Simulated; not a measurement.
# Ba2Au2Sb2, PBE: a self-consistent calculation at fixed positions

Program: an electronic-structure code (development build), plane waves with its own PAW datasets. The cell is strained, with displaced atoms. It was generated, and needn't be a real material.

## Input

Lengths are in Å, energies in eV and positions fractional. Keys for the starting density, mixing and convergence are left out.

```yaml
crystal:
  lattice:
    - [2.381118, 4.138382, -0.115652]
    - [-2.338322, 4.113674, -0.055126]
    - [-0.118697, -0.19336, 9.561163]
  atoms:
    - { symbol: Ba, position: [0.004602, 0.996171, 0.003956] }
    - { symbol: Ba, position: [0.028212, 0.970454, 0.499266] }
    - { symbol: Au, position: [0.310383, 0.361885, 0.256626] }
    - { symbol: Au, position: [0.650594, 0.684102, 0.733979] }
    - { symbol: Sb, position: [0.327081, 0.321034, 0.737458] }
    - { symbol: Sb, position: [0.684292, 0.644929, 0.251554] }
kpoints:
  mp_grid: { grid: [5, 5, 2], shift: [0.0, 0.0, 0.0] }
magnetization:
  spin_polarized: false
scf:
  occupations: { method: fermi_dirac }
  lower_state_search: "off"
hamiltonian:
  pseudopotentials: { kind: paw }
  xc: pbe
basis:
  ecutwfc: 420
```

## Result

- Free energy: -51172.0038 eV per cell, -8528.6673 eV per atom (its zero depends on the PAW datasets)
- Energy extrapolated to zero smearing: -51171.9887 eV per cell
- Valence electrons: 88
- k-points at the start of the run: 26
- Spin: not polarised

Electrons near each atom are the smooth valence density's integral over a sphere (radii in Å: Ba 1.40, Au 1.40, Sb 1.40). The spheres may overlap, only waves up to 11 Å⁻¹ are summed, and the values aren't ionic charges.

| Atom | Electrons |
|---|---|
| Ba 1 | 7.34 |
| Ba 2 | 7.38 |
| Au 3 | 17.91 |
| Au 4 | 17.90 |
| Sb 5 | 13.23 |
| Sb 6 | 13.25 |

Long-wave Fourier components of the smooth valence density, as the integral over the cell of the density times exp(-iG·r), in electrons:

| h k l | d, Å | Re | Im |
|---|---|---|---|
| 0 0 1 | 9.553 | -3.85 | -0.38 |
| 0 0 2 | 4.776 | -42.1 | -3.72 |
| 1 1 0 | 4.123 | -15.5 | -0.53 |
| 1 0 0 | 4.112 | -12.9 | -2.49 |
| 0 1 0 | 4.078 | -16.3 | 2.11 |
| 1 1 -1 | 3.843 | -4.96 | 1.96 |
| 1 0 -1 | 3.836 | 6.65 | 4.57 |
| 0 1 1 | 3.753 | -3.96 | 4.23 |
| 0 1 -1 | 3.749 | 6.77 | -6.12 |
| 1 1 1 | 3.731 | 7.91 | -1.82 |
| 1 0 1 | 3.721 | -3.60 | -2.97 |
| 1 1 -2 | 3.186 | 31.1 | -1.03 |
| 0 0 3 | 3.184 | 7.58 | 0.39 |
| 1 0 -2 | 3.183 | 25.6 | -1.06 |

This state isn't known to be the ground state.
